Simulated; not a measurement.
# Te6Cr2Ge2Se, PBE: a self-consistent calculation at fixed positions

Program: an electronic-structure code (development build), plane waves with its own PAW datasets. The cell is a crystal's, with a point defect. It was generated, and needn't be a real material.

## Input

Lengths are in Å, energies in eV and positions fractional. Keys for the starting density, mixing and convergence are left out.

```yaml
crystal:
  lattice:
    - [7.17545, 0.010967, 0.080339]
    - [-3.578227, 5.857031, -0.052851]
    - [-3.504153, 1.934033, 7.295697]
  atoms:
    - { symbol: Te, position: [0.899781, 0.719247, 0.743838] }
    - { symbol: Te, position: [0.277513, 0.452141, 0.741489] }
    - { symbol: Te, position: [0.553635, 0.093063, 0.757896] }
    - { symbol: Te, position: [0.086238, 0.289867, 0.251548] }
    - { symbol: Te, position: [0.721529, 0.533056, 0.26107] }
    - { symbol: Te, position: [0.444111, 0.921098, 0.268151] }
    - { symbol: Cr, position: [0.33342, 0.672917, 8.9e-05] }
    - { symbol: Cr, position: [0.670547, 0.333382, 0.01903] }
    - { symbol: Ge, position: [0.0554, 0.943881, 0.169476] }
    - { symbol: Ge, position: [0.947504, 0.051514, 0.825611] }
    - { symbol: Se, position: [0.071261, 0.764091, 0.481963] }
kpoints:
  mp_grid: { grid: [3, 3, 3], shift: [0.0, 0.0, 0.5] }
magnetization:
  spin_polarized: false
scf:
  occupations: { method: fermi_dirac }
  lower_state_search: "off"
hamiltonian:
  pseudopotentials: { kind: paw }
  xc: pbe
basis:
  ecutwfc: 420
```

## Result

- Free energy: -62689.5126 eV per cell, -5699.0466 eV per atom (its zero depends on the PAW datasets)
- Energy extrapolated to zero smearing: -62689.2173 eV per cell
- Valence electrons: 168
- k-points at the start of the run: 14
- Spin: not polarised

Electrons near each atom are the smooth valence density's integral over a sphere (radii in Å: Te 1.40, Cr 1.40, Ge 1.40, Se 1.40). The spheres may overlap, only waves up to 11 Å⁻¹ are summed, and the values aren't ionic charges.

| Atom | Electrons |
|---|---|
| Te 1 | 14.14 |
| Te 2 | 14.06 |
| Te 3 | 14.02 |
| Te 4 | 14.09 |
| Te 5 | 14.13 |
| Te 6 | 14.06 |
| Cr 7 | 12.88 |
| Cr 8 | 12.97 |
| Ge 9 | 13.15 |
| Ge 10 | 13.01 |
| Se 11 | 15.12 |

Long-wave Fourier components of the smooth valence density, as its integral over the cell times exp(-iG·r), in electrons:

| h k l | d, Å | Re | Im |
|---|---|---|---|
| 0 0 1 | 7.339 | 19.8 | -2.98 |
| 1 0 0 | 5.929 | 16.3 | -5.47 |
| 1 -1 -1 | 5.856 | 11.4 | 8.03 |
| 0 1 0 | 5.671 | 3.78 | 12.5 |
| 1 -1 0 | 5.391 | -4.24 | -14.7 |
| 1 0 -1 | 5.317 | -8.78 | 7.37 |
| 0 1 1 | 5.165 | 0.68 | -13.2 |
| 1 0 1 | 4.129 | -15.6 | 4.56 |
| 1 -1 -2 | 4.048 | -11.1 | -6.97 |
| 0 1 -1 | 4.021 | -2.81 | -14.4 |
| 0 0 2 | 3.669 | -44.2 | 3.14 |
| 1 -1 1 | 3.609 | -8.27 | 15.0 |
| 2 -1 -1 | 3.587 | 21.3 | 5.96 |
| 1 0 -2 | 3.548 | -0.70 | -5.37 |

This state isn't known to be the ground state.
